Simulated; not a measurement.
# Nb2Cl4Se4, PBE with spin-orbit coupling: a self-consistent calculation at fixed positions

Program: an electronic-structure code (development build), plane waves with its own PAW datasets. The cell is a known structure type with other elements put in, at an estimated volume. It was generated, and needn't be a real material.

## Input

Lengths are in Å, energies in eV and positions fractional. Keys for the starting density, mixing and convergence are left out.

```yaml
crystal:
  lattice:
    - [6.451984, 0.0, 0.0]
    - [3.225992, -5.654444, 0.0]
    - [2.549696, 0.0, -6.368259]
  atoms:
    - { symbol: Nb, position: [0.12712, 0.74576, 0.0] }
    - { symbol: Nb, position: [0.87288, 0.25424, 0.0] }
    - { symbol: Cl, position: [0.98577, 0.5841, 0.76765] }
    - { symbol: Cl, position: [0.43013, 0.5841, 0.23235] }
    - { symbol: Cl, position: [0.01423, 0.4159, 0.23235] }
    - { symbol: Cl, position: [0.56987, 0.4159, 0.76765] }
    - { symbol: Se, position: [0.8566, 0.0, 0.3304] }
    - { symbol: Se, position: [0.1434, 0.0, 0.6696] }
    - { symbol: Se, position: [0.65187, 0.0, 0.1345] }
    - { symbol: Se, position: [0.34813, 0.0, 0.8655] }
kpoints:
  mp_grid: { grid: [4, 3, 3], shift: [0.0, 0.5, 0.0] }
magnetization:
  noncollinear: true
  spin_orbit: true
scf:
  occupations: { method: fermi_dirac }
hamiltonian:
  pseudopotentials: { kind: paw_fr }
  xc: pbe
basis:
  ecutwfc: 420
```

## Result

- Free energy: -35310.4211 eV per cell, -3531.0421 eV per atom (its zero depends on the PAW datasets)
- Energy extrapolated to zero smearing: -35310.4201 eV per cell
- Valence electrons: 118
- k-points at the start of the run: 19
- Spin: spinor wavefunctions, with every site's spin moment under 0.01 μB

Electrons near each atom are the smooth valence density's integral over a sphere (radii in Å: Nb 1.40, Cl 1.28, Se 1.40). The spheres may overlap, only waves up to 11 Å⁻¹ are summed, and the values aren't ionic charges.

| Atom | Electrons |
|---|---|
| Nb 1 | 11.44 |
| Nb 2 | 11.44 |
| Cl 3 | 6.21 |
| Cl 4 | 6.21 |
| Cl 5 | 6.21 |
| Cl 6 | 6.21 |
| Se 7 | 15.24 |
| Se 8 | 15.24 |
| Se 9 | 15.27 |
| Se 10 | 15.27 |

Long-wave Fourier components of the smooth valence density, as the integral over the cell of the density times exp(-iG·r), in electrons:

| h k l | d, Å | Re | Im |
|---|---|---|---|
| 0 0 1 | 6.368 | 29.7 | 0.00 |
| 0 1 0 | 5.654 | 35.7 | 0.00 |
| 1 0 0 | 5.293 | 16.4 | 0.00 |
| 1 1 0 | 5.293 | 16.4 | 0.00 |
| 1 0 1 | 4.947 | 25.1 | 0.00 |
| 1 1 1 | 4.947 | 25.1 | 0.00 |
| 0 1 1 | 4.228 | 2.56 | 0.00 |
| 0 1 -1 | 4.228 | 2.56 | 0.00 |
| 1 0 -1 | 3.539 | -31.5 | 0.00 |
| 1 1 -1 | 3.539 | -31.5 | 0.00 |
| 1 0 2 | 3.239 | 6.22 | 0.00 |
| 1 1 2 | 3.239 | 6.22 | 0.00 |
| 2 1 1 | 3.208 | 8.57 | 0.00 |
| 1 2 0 | 3.190 | -11.1 | 0.00 |

This state isn't known to be the ground state.
